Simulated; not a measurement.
# Pb6PtMn, r2SCAN: a self-consistent calculation at fixed positions

Program: an electronic-structure code (development build), plane waves with its own PAW datasets. The cell is a slab in vacuum. It was generated, and needn't be a real material.

## Input

Lengths are in Å, energies in eV and positions fractional. Keys for the starting density, mixing and convergence are left out.

```yaml
crystal:
  lattice:
    - [6.632383, 0.0, 0.0]
    - [-3.295302, -5.726596, 0.0]
    - [0.0, 0.0, 21.7233686]
  atoms:
    - { symbol: Pb, position: [0.378056, 0.065766, 0.54642666] }
    - { symbol: Pb, position: [0.521457, 0.67282, 0.53204882] }
    - { symbol: Pb, position: [0.972274, 0.396985, 0.5405349] }
    - { symbol: Pb, position: [0.897232, 0.711519, 0.39489753] }
    - { symbol: Pb, position: [0.71067, 0.111707, 0.40582584] }
    - { symbol: Pb, position: [0.305826, 0.251031, 0.3912837] }
    - { symbol: Pt, position: [0.257306, 0.701269, 0.6087163] }
    - { symbol: Mn, position: [0.647204, 0.414957, 0.48043064] }
kpoints:
  mp_grid: { grid: [3, 3, 1], shift: [0.0, 0.0, 0.0] }
magnetization:
  spin_polarized: false
scf:
  occupations: { method: fermi_dirac, width: 0.0124 }
  lower_state_search: "off"
hamiltonian:
  pseudopotentials: { kind: paw }
  xc: r2scan
efield:
  axis: 3
  dipole_correction: true
basis:
  ecutwfc: 500
```

## Result

- Free energy: -87958.9388 eV per cell, -10994.8673 eV per atom (its zero depends on the PAW datasets)
- Energy extrapolated to zero smearing: -87958.9369 eV per cell
- Valence electrons: 117
- k-points at the start of the run: 5
- Spin: not polarised

Electrons near each atom are the smooth valence density's integral over a sphere (radii in Å: Pb 1.40, Pt 1.40, Mn 1.40). The spheres may overlap, only waves up to 11 Å⁻¹ are summed, and the values aren't ionic charges.

| Atom | Electrons |
|---|---|
| Pb 1 | 12.12 |
| Pb 2 | 12.18 |
| Pb 3 | 12.17 |
| Pb 4 | 11.99 |
| Pb 5 | 11.96 |
| Pb 6 | 11.96 |
| Pt 7 | 17.20 |
| Mn 8 | 14.73 |

Long-wave Fourier components of the smooth valence density, as its integral over the cell times exp(-iG·r), in electrons:

| h k l | d, Å | Re | Im |
|---|---|---|---|
| 0 0 1 | 21.723 | -102 | -5.23 |
| 0 0 2 | 10.862 | 63.3 | 5.69 |
| 0 0 3 | 7.241 | -19.4 | 0.19 |
| 1 0 0 | 5.749 | -14.7 | -1.94 |
| 1 -1 0 | 5.730 | -14.9 | -11.8 |
| 0 1 0 | 5.727 | -14.3 | -1.10 |
| 1 0 1 | 5.557 | 30.7 | -3.60 |
| 1 0 -1 | 5.557 | -1.35 | 1.98 |
| 1 -1 1 | 5.541 | 2.73 | -5.29 |
| 1 -1 -1 | 5.541 | 23.2 | 26.9 |
| 0 1 1 | 5.537 | 0.53 | -2.39 |
| 0 1 -1 | 5.537 | 27.6 | 7.70 |
| 0 0 4 | 5.431 | -12.4 | -10.1 |
| 1 0 2 | 5.081 | -40.5 | 11.7 |

This state isn't known to be the ground state.
